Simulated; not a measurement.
# YbNaS2, PBE +U: a self-consistent calculation at fixed positions

Program: an electronic-structure code (development build), plane waves with its own PAW datasets. The cell is a known structure type with other elements put in, then strained and with its atoms displaced. It was generated, and needn't be a real material.

## Input

Lengths are in Å, energies in eV and positions fractional. Keys for the starting density, mixing and convergence are left out.

```yaml
crystal:
  lattice:
    - [1.657251, 3.01416, -0.09758]
    - [-1.786882, 3.089002, -0.052526]
    - [-1.832767, 0.883233, 6.850773]
  atoms:
    - { symbol: Yb, position: [0.011012, 0.984886, 0.00151] }
    - { symbol: Na, position: [0.508449, 0.000771, 0.500833] }
    - { symbol: S, position: [0.270348, 0.450854, 0.819062] }
    - { symbol: S, position: [0.720069, 0.556546, 0.176529] }
kpoints:
  mp_grid: { grid: [6, 6, 3], shift: [0.0, 0.5, 0.0] }
magnetization:
  spin_polarized: false
scf:
  occupations: { method: fermi_dirac }
hamiltonian:
  pseudopotentials: { kind: paw }
  xc: pbe
  hubbard:
    projectors: all-electron-ortho-atomic
    sites: [{ species: Yb, l: f, u_eff: 4.54 }]
basis:
  ecutwfc: 420
```

## Result

- Free energy: -17087.2328 eV per cell, -4271.8082 eV per atom (its zero depends on the PAW datasets)
- Energy extrapolated to zero smearing: -17087.1905 eV per cell
- Valence electrons: 45
- k-points at the start of the run: 54
- Spin: not polarised

Electrons near each atom are the smooth valence density's integral over a sphere (radii in Å: Yb 1.40, Na 1.40, S 1.32). The spheres may overlap, only waves up to 11 Å⁻¹ are summed, and the values aren't ionic charges.

| Atom | Electrons |
|---|---|
| Yb 1 | 23.09 |
| Na 2 | 8.25 |
| S 3 | 5.70 |
| S 4 | 5.76 |

Eigenvalues of the Hubbard occupation matrices (for one spin):

- Yb 1 4f: 0.90 0.95 0.96 0.99 0.99 0.99 1.00

Long-wave Fourier components of the smooth valence density, as its integral over the cell times exp(-iG·r), in electrons:

| h k l | d, Å | Re | Im |
|---|---|---|---|
| 0 0 1 | 6.845 | 18.3 | -0.10 |
| 0 0 2 | 3.422 | 20.5 | -0.53 |
| 1 1 0 | 3.036 | 8.96 | 0.81 |
| 0 1 1 | 3.021 | 9.19 | 1.50 |
| 0 1 0 | 2.928 | 17.9 | 1.63 |
| 1 0 0 | 2.892 | 8.69 | -0.80 |
| 1 1 1 | 2.881 | 17.8 | -0.26 |
| 1 0 -1 | 2.864 | 17.8 | -1.35 |
| 1 1 -1 | 2.680 | 25.2 | 0.18 |
| 0 1 2 | 2.624 | 24.8 | 1.07 |
| 1 0 1 | 2.501 | 23.6 | -1.35 |
| 0 1 -1 | 2.452 | 5.73 | 1.59 |
| 1 0 -2 | 2.448 | 5.92 | -0.47 |
| 1 1 2 | 2.390 | 5.91 | 0.43 |

This state isn't known to be the ground state.
